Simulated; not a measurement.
# ZnN2H, a composed functional: a self-consistent calculation at fixed positions

Program: an electronic-structure code (development build), plane waves with its own PAW datasets. The cell is a known structure type with other elements put in, at an estimated volume. It was generated, and needn't be a real material.

## Input

Lengths are in Å, energies in eV and positions fractional. Keys for the starting density, mixing and convergence are left out.

```yaml
crystal:
  lattice:
    - [1.726528, 2.990432, 0.0]
    - [-1.726528, 2.990432, 0.0]
    - [-1.726528, 0.996808, 4.353542]
  atoms:
    - { symbol: Zn, position: [0.5, 0.0, 0.5001] }
    - { symbol: "N", position: [0.082, 0.836, 0.246] }
    - { symbol: "N", position: [0.918, 0.164, 0.754] }
    - { symbol: H, position: [0.0, 0.0, 0.0] }
kpoints:
  mp_grid: { grid: [4, 4, 3], shift: [0, 0, 0] }
magnetization:
  spin_polarized: false
scf:
  occupations: { method: gaussian, width: 0.0154 }
hamiltonian:
  pseudopotentials: { kind: paw }
  xc:
    exchange: hjs_pbesol
    correlation: pbesol
    exx: { coeff: 0.168, omega: 0.164 }
basis:
  ecutwfc: 420
```

## Result

The hybrid ran on the mesh above. Its free energy and density were then corrected to a 6×7×4 mesh, by adding the change that a PBEsol run showed between the two meshes.

- Free energy: -4056.5906 eV per cell, -1014.1476 eV per atom (its zero depends on the PAW datasets)
- Valence electrons: 23
- k-points at the start of the run: 17
- Spin: not polarised

Electrons near each atom are the smooth valence density's integral over a sphere (radii in Å: Zn 1.40, N 1.02, H 0.66). The spheres may overlap, only waves up to 11 Å⁻¹ are summed, and the values aren't ionic charges.

| Atom | Electrons |
|---|---|
| Zn 1 | 11.07 |
| N 2 | 4.64 |
| N 3 | 4.64 |
| H 4 | 1.17 |

Long-wave Fourier components of the smooth valence density, as its integral over the cell times exp(-iG·r), in electrons:

| h k l | d, Å | Re | Im |
|---|---|---|---|
| 0 0 1 | 4.354 | -8.87 | 0.01 |
| 0 1 1 | 2.915 | -2.14 | 0.01 |
| 1 0 0 | 2.915 | -2.15 | 0.00 |
| 1 1 0 | 2.915 | -2.14 | 0.00 |
| 0 1 0 | 2.719 | 11.5 | 0.00 |
| 1 0 -1 | 2.719 | 11.5 | 0.00 |
| 1 1 1 | 2.719 | 11.5 | 0.00 |
| 1 0 1 | 2.205 | 5.18 | 0.00 |
| 1 1 -1 | 2.205 | 5.18 | 0.00 |
| 0 1 2 | 2.205 | 5.18 | -0.01 |
| 0 0 2 | 2.177 | 2.55 | -0.01 |
| 0 1 -1 | 1.967 | -9.26 | 0.00 |
| 1 0 -2 | 1.967 | -9.27 | -0.01 |
| 1 1 2 | 1.967 | -9.27 | 0.01 |

This state isn't known to be the ground state.
